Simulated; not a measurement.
# K2Mg8B6, PBE: a self-consistent calculation at fixed positions

Program: an electronic-structure code (development build), plane waves with its own PAW datasets. The cell is a known structure type with other elements put in, then strained and with its atoms displaced. It was generated, and needn't be a real material.

## Input

Lengths are in Å, energies in eV and positions fractional. Keys for the starting density, mixing and convergence are left out.

```yaml
crystal:
  lattice:
    - [3.932218, -0.108684, -0.024135]
    - [2.145328, -6.677821, -0.060414]
    - [0.068102, -0.082731, -11.137708]
  atoms:
    - { symbol: K, position: [0.775694, 0.343368, 0.755419] }
    - { symbol: K, position: [0.148277, 0.635609, 0.210613] }
    - { symbol: Mg, position: [0.199158, 0.686127, 0.923391] }
    - { symbol: Mg, position: [0.901911, 0.321168, 0.433979] }
    - { symbol: Mg, position: [0.772415, 0.359919, 0.075001] }
    - { symbol: Mg, position: [0.146297, 0.627475, 0.569723] }
    - { symbol: Mg, position: [0.615961, 0.910818, 0.886317] }
    - { symbol: Mg, position: [0.427669, 0.076688, 0.373281] }
    - { symbol: Mg, position: [0.489313, 0.058678, 0.10459] }
    - { symbol: Mg, position: [0.592621, 0.954083, 0.592106] }
    - { symbol: B, position: [0.396861, 0.277567, 0.955134] }
    - { symbol: B, position: [0.659387, 0.736486, 0.443705] }
    - { symbol: B, position: [0.633977, 0.730718, 0.055521] }
    - { symbol: B, position: [0.359261, 0.247921, 0.552831] }
    - { symbol: B, position: [0.146003, 0.833213, 0.78378] }
    - { symbol: B, position: [0.940905, 0.163122, 0.246772] }
kpoints:
  mp_grid: { grid: [5, 3, 2], shift: [0.0, 0.0, 0.0] }
magnetization:
  spin_polarized: false
scf:
  occupations: { method: fermi_dirac }
  lower_state_search: "off"
hamiltonian:
  pseudopotentials: { kind: paw }
  xc: pbe
basis:
  ecutwfc: 420
```

## Result

- Free energy: -19383.6548 eV per cell, -1211.4784 eV per atom (its zero depends on the PAW datasets)
- Energy extrapolated to zero smearing: -19383.4601 eV per cell
- Valence electrons: 116
- k-points at the start of the run: 16
- Spin: not polarised

Electrons near each atom are the smooth valence density's integral over a sphere (radii in Å: K 1.40, Mg 1.40, B 1.15). The spheres may overlap, only waves up to 11 Å⁻¹ are summed, and the values aren't ionic charges.

| Atom | Electrons |
|---|---|
| K 1 | 7.91 |
| K 2 | 7.96 |
| Mg 3 | 9.58 |
| Mg 4 | 9.21 |
| Mg 5 | 9.21 |
| Mg 6 | 9.01 |
| Mg 7 | 9.38 |
| Mg 8 | 9.31 |
| Mg 9 | 9.26 |
| Mg 10 | 9.32 |
| B 11 | 2.44 |
| B 12 | 2.41 |
| B 13 | 2.55 |
| B 14 | 2.62 |
| B 15 | 2.58 |
| B 16 | 2.46 |

Long-wave Fourier components of the smooth valence density, as its integral over the cell times exp(-iG·r), in electrons:

| h k l | d, Å | Re | Im |
|---|---|---|---|
| 0 0 1 | 11.136 | 2.78 | -0.95 |
| 0 1 0 | 6.615 | 5.73 | -0.97 |
| 0 1 1 | 5.723 | -12.5 | 5.54 |
| 0 1 -1 | 5.652 | 10.5 | 6.69 |
| 0 0 2 | 5.568 | 17.9 | -1.43 |
| 0 1 2 | 4.290 | -1.28 | 6.19 |
| 0 1 -2 | 4.231 | 0.77 | -3.70 |
| 1 1 0 | 3.822 | -12.9 | 6.66 |
| 0 0 3 | 3.712 | -8.24 | 0.48 |
| 1 0 0 | 3.711 | -9.95 | 4.76 |
| 1 1 1 | 3.633 | 4.09 | 6.66 |
| 1 1 -1 | 3.598 | 14.4 | -3.14 |
| 1 0 1 | 3.528 | -10.1 | 2.42 |
| 1 0 -1 | 3.513 | -2.64 | 3.60 |

This state isn't known to be the ground state.
